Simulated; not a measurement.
# Cd2Fe2O6, a composed functional: a self-consistent calculation at fixed positions

Program: an electronic-structure code (development build), plane waves with its own PAW datasets. The cell is a known structure type with other elements put in, at an estimated volume. It was generated, and needn't be a real material.

## Input

Lengths are in Å, energies in eV and positions fractional. Keys for the starting density, mixing and convergence are left out.

```yaml
crystal:
  lattice:
    - [2.65474126, 4.59814131, 0.0]
    - [-2.65474126, 4.59814131, 0.0]
    - [0.0, -3.06542721, 4.40466638]
  atoms:
    - { symbol: Cd, position: [0.0, 0.0, 0.0] }
    - { symbol: Cd, position: [0.5, 0.5, 0.5] }
    - { symbol: Fe, position: [0.22083, 0.22083, 0.66249] }
    - { symbol: Fe, position: [0.72083, 0.72083, 0.16249] }
    - { symbol: O, position: [0.40086, 0.52216, 0.85798] }
    - { symbol: O, position: [0.93496, 0.40086, 0.85798] }
    - { symbol: O, position: [0.52216, 0.93496, 0.85798] }
    - { symbol: O, position: [0.43496, 0.02216, 0.35798] }
    - { symbol: O, position: [0.02216, 0.90086, 0.35798] }
    - { symbol: O, position: [0.90086, 0.43496, 0.35798] }
kpoints:
  mp_grid: { grid: [4, 4, 4], shift: [0.0, 0.0, 0.0] }
magnetization:
  spin_polarized: false
scf:
  occupations: { method: gaussian, width: 0.0755 }
  lower_state_search: "off"
hamiltonian:
  pseudopotentials: { kind: paw }
  xc: { exchange: r2scan, correlation: pbesol }
basis:
  ecutwfc: 500
```

## Result

- Free energy: -28947.3023 eV per cell, -2894.7302 eV per atom (its zero depends on the PAW datasets)
- Energy extrapolated to zero smearing: -28947.2731 eV per cell
- Valence electrons: 108
- k-points at the start of the run: 13
- Spin: not polarised

Electrons near each atom are the smooth valence density's integral over a sphere (radii in Å: Cd 1.40, Fe 1.40, O 0.95). The spheres may overlap, only waves up to 11 Å⁻¹ are summed, and the values aren't ionic charges.

| Atom | Electrons |
|---|---|
| Cd 1 | 18.75 |
| Cd 2 | 18.75 |
| Fe 3 | 16.75 |
| Fe 4 | 16.75 |
| O 5 | 5.71 |
| O 6 | 5.71 |
| O 7 | 5.71 |
| O 8 | 5.71 |
| O 9 | 5.71 |
| O 10 | 5.71 |

Long-wave Fourier components of the smooth valence density, as its integral over the cell times exp(-iG·r), in electrons:

| h k l | d, Å | Re | Im |
|---|---|---|---|
| 1 0 -1 | 3.774 | 1.16 | 15.6 |
| 0 1 -1 | 3.774 | 1.16 | 15.6 |
| 1 1 0 | 3.774 | 1.16 | -15.6 |
| 1 0 1 | 2.683 | 36.3 | 8.00 |
| 1 1 -2 | 2.683 | 36.3 | -8.00 |
| 0 1 1 | 2.683 | 36.3 | 8.00 |
| 1 -1 0 | 2.655 | 36.4 | 0.00 |
| 2 1 -1 | 2.655 | 36.4 | 0.00 |
| 1 2 -1 | 2.655 | 36.4 | 0.00 |
| 1 -1 1 | 2.274 | -7.89 | 6.33 |
| 1 -1 -1 | 2.274 | 7.89 | 6.33 |
| 2 1 -2 | 2.274 | -7.89 | -6.33 |
| 1 2 -2 | 2.274 | 7.89 | 6.33 |
| 2 1 0 | 2.274 | 7.89 | -6.33 |

This state isn't known to be the ground state.
